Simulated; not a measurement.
# ZnCl2, a composed functional: a self-consistent calculation at fixed positions

Program: an electronic-structure code (development build), plane waves with its own PAW datasets. The cell is a known structure type with other elements put in, at an estimated volume. It was generated, and needn't be a real material.

## Input

Lengths are in Å, energies in eV and positions fractional. Keys for the starting density, mixing and convergence are left out.

```yaml
crystal:
  lattice:
    - [3.730965, 0.0, 0.0]
    - [-1.865482, 3.23111, 0.0]
    - [0.0, -2.15407, 5.942256]
  atoms:
    - { symbol: Zn, position: [0.0, 0.0, 0.0] }
    - { symbol: Cl, position: [0.25, 0.5, 0.75] }
    - { symbol: Cl, position: [0.75, 0.5, 0.25] }
kpoints:
  mp_grid: { grid: [3, 4, 2], shift: [0, 0, 0] }
magnetization:
  spin_polarized: false
scf:
  occupations: { method: fermi_dirac, width: 0.0502 }
hamiltonian:
  pseudopotentials: { kind: paw }
  xc: { preset: r2scan0, exx: 0.347 }
basis:
  ecutwfc: 500
```

## Result

The hybrid ran on the mesh above. Its free energy and density were then corrected to a 6×6×3 mesh, by adding the change that an r2SCAN run showed between the two meshes.

- Free energy: -5494.0813 eV per cell, -1831.3604 eV per atom (its zero depends on the PAW datasets)
- Valence electrons: 26
- k-points at the start of the run: 14
- Spin: not polarised

Electrons near each atom are the smooth valence density's integral over a sphere (radii in Å: Zn 1.40, Cl 1.28). The spheres may overlap, only waves up to 11 Å⁻¹ are summed, and the values aren't ionic charges.

| Atom | Electrons |
|---|---|
| Zn 1 | 10.77 |
| Cl 2 | 6.19 |
| Cl 3 | 6.19 |

Long-wave Fourier components of the smooth valence density, as the integral over the cell of the density times exp(-iG·r), in electrons:

| h k l | d, Å | Re | Im |
|---|---|---|---|
| 0 0 1 | 5.942 | 10.5 | 0.00 |
| 1 0 0 | 3.179 | 8.56 | 0.00 |
| 1 -1 0 | 3.179 | 8.56 | 0.00 |
| 0 1 -1 | 3.179 | 8.56 | 0.00 |
| 1 -1 1 | 3.038 | 1.27 | 0.00 |
| 1 0 -1 | 3.038 | 1.27 | 0.00 |
| 0 1 0 | 3.038 | 1.27 | 0.00 |
| 0 0 2 | 2.971 | 1.46 | 0.00 |
| 0 1 -2 | 2.616 | 13.4 | 0.00 |
| 1 0 1 | 2.616 | 13.4 | 0.00 |
| 1 -1 -1 | 2.616 | 13.4 | 0.00 |
| 1 -1 2 | 2.394 | 7.26 | 0.00 |
| 0 1 1 | 2.394 | 7.26 | 0.00 |
| 1 0 -2 | 2.394 | 7.26 | 0.00 |

This state isn't known to be the ground state.
